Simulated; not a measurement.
# O2Sb4Ba4Ag4, a composed functional: a self-consistent calculation at fixed positions

Program: an electronic-structure code (development build), plane waves with its own PAW datasets. The cell is a known structure type with other elements put in, at an estimated volume, with no exact symmetry. It was generated, and needn't be a real material.

## Input

Lengths are in Å, energies in eV and positions fractional. Keys for the starting density, mixing and convergence are left out.

```yaml
crystal:
  lattice:
    - [4.93506067, 0.1127105, 0.1434276]
    - [-2.36991955, 3.9770872, -0.10266547]
    - [0.61025319, -0.15206421, 19.74428483]
  atoms:
    - { symbol: O, position: [0.371016, 0.684374, 0.746386] }
    - { symbol: O, position: [0.652765, 0.327977, 0.242699] }
    - { symbol: Sb, position: [0.310535, 0.674934, 0.385908] }
    - { symbol: Sb, position: [0.693951, 0.353254, 0.878664] }
    - { symbol: Sb, position: [0.315135, 0.62907, 0.109343] }
    - { symbol: Sb, position: [0.642072, 0.348124, 0.612191] }
    - { symbol: Ba, position: [0.993958, 0.939029, 0.240098] }
    - { symbol: Ba, position: [0.971456, 0.93344, 0.76064] }
    - { symbol: Ba, position: [0.956316, 0.000731, 0.003884] }
    - { symbol: Ba, position: [0.990662, 0.926043, 0.5145] }
    - { symbol: Ag, position: [0.360972, 0.692815, 0.641757] }
    - { symbol: Ag, position: [0.660637, 0.345287, 0.147896] }
    - { symbol: Ag, position: [0.375872, 0.734347, 0.846573] }
    - { symbol: Ag, position: [0.612479, 0.281393, 0.35488] }
kpoints:
  mp_grid: { grid: [4, 5, 1], shift: [0.0, 0.5, 0.5] }
magnetization:
  spin_polarized: false
scf:
  occupations: { method: cold, width: 0.1024 }
  lower_state_search: "off"
hamiltonian:
  pseudopotentials: { kind: paw }
  xc: { exchange: rpbe, correlation: vwn5 }
basis:
  ecutwfc: 420
```

## Result

- Free energy: -82070.6041 eV per cell, -5862.1860 eV per atom (its zero depends on the PAW datasets)
- Energy extrapolated to zero smearing: -82070.6024 eV per cell
- Valence electrons: 188
- k-points at the start of the run: 11
- Spin: not polarised

Electrons near each atom are the smooth valence density's integral over a sphere (radii in Å: O 0.95, Sb 1.40, Ba 1.40, Ag 1.40). The spheres may overlap, only waves up to 11 Å⁻¹ are summed, and the values aren't ionic charges.

| Atom | Electrons |
|---|---|
| O 1 | 5.69 |
| O 2 | 5.73 |
| Sb 3 | 13.19 |
| Sb 4 | 13.25 |
| Sb 5 | 13.24 |
| Sb 6 | 13.29 |
| Ba 7 | 7.44 |
| Ba 8 | 7.44 |
| Ba 9 | 7.39 |
| Ba 10 | 7.42 |
| Ag 11 | 18.23 |
| Ag 12 | 18.43 |
| Ag 13 | 18.33 |
| Ag 14 | 18.13 |

Long-wave Fourier components of the smooth valence density, as its integral over the cell times exp(-iG·r), in electrons:

| h k l | d, Å | Re | Im |
|---|---|---|---|
| 0 0 1 | 19.716 | -0.22 | 1.48 |
| 0 0 2 | 9.858 | -24.1 | -3.04 |
| 0 0 3 | 6.572 | -5.61 | -0.67 |
| 0 0 4 | 4.929 | -65.4 | -8.65 |
| 1 0 0 | 4.294 | -45.2 | 2.53 |
| 1 0 1 | 4.234 | 22.0 | 2.45 |
| 1 0 -1 | 4.158 | -12.1 | 8.11 |
| 1 -1 0 | 4.115 | -35.1 | -7.25 |
| 1 -1 1 | 4.077 | -24.6 | 3.61 |
| 0 1 0 | 4.030 | -28.7 | 8.55 |
| 1 0 2 | 4.001 | 14.3 | -2.78 |
| 1 -1 -1 | 3.982 | 26.7 | 4.84 |
| 0 1 -1 | 3.962 | 29.2 | -5.53 |
| 0 0 5 | 3.943 | 12.0 | -0.94 |

This state isn't known to be the ground state.
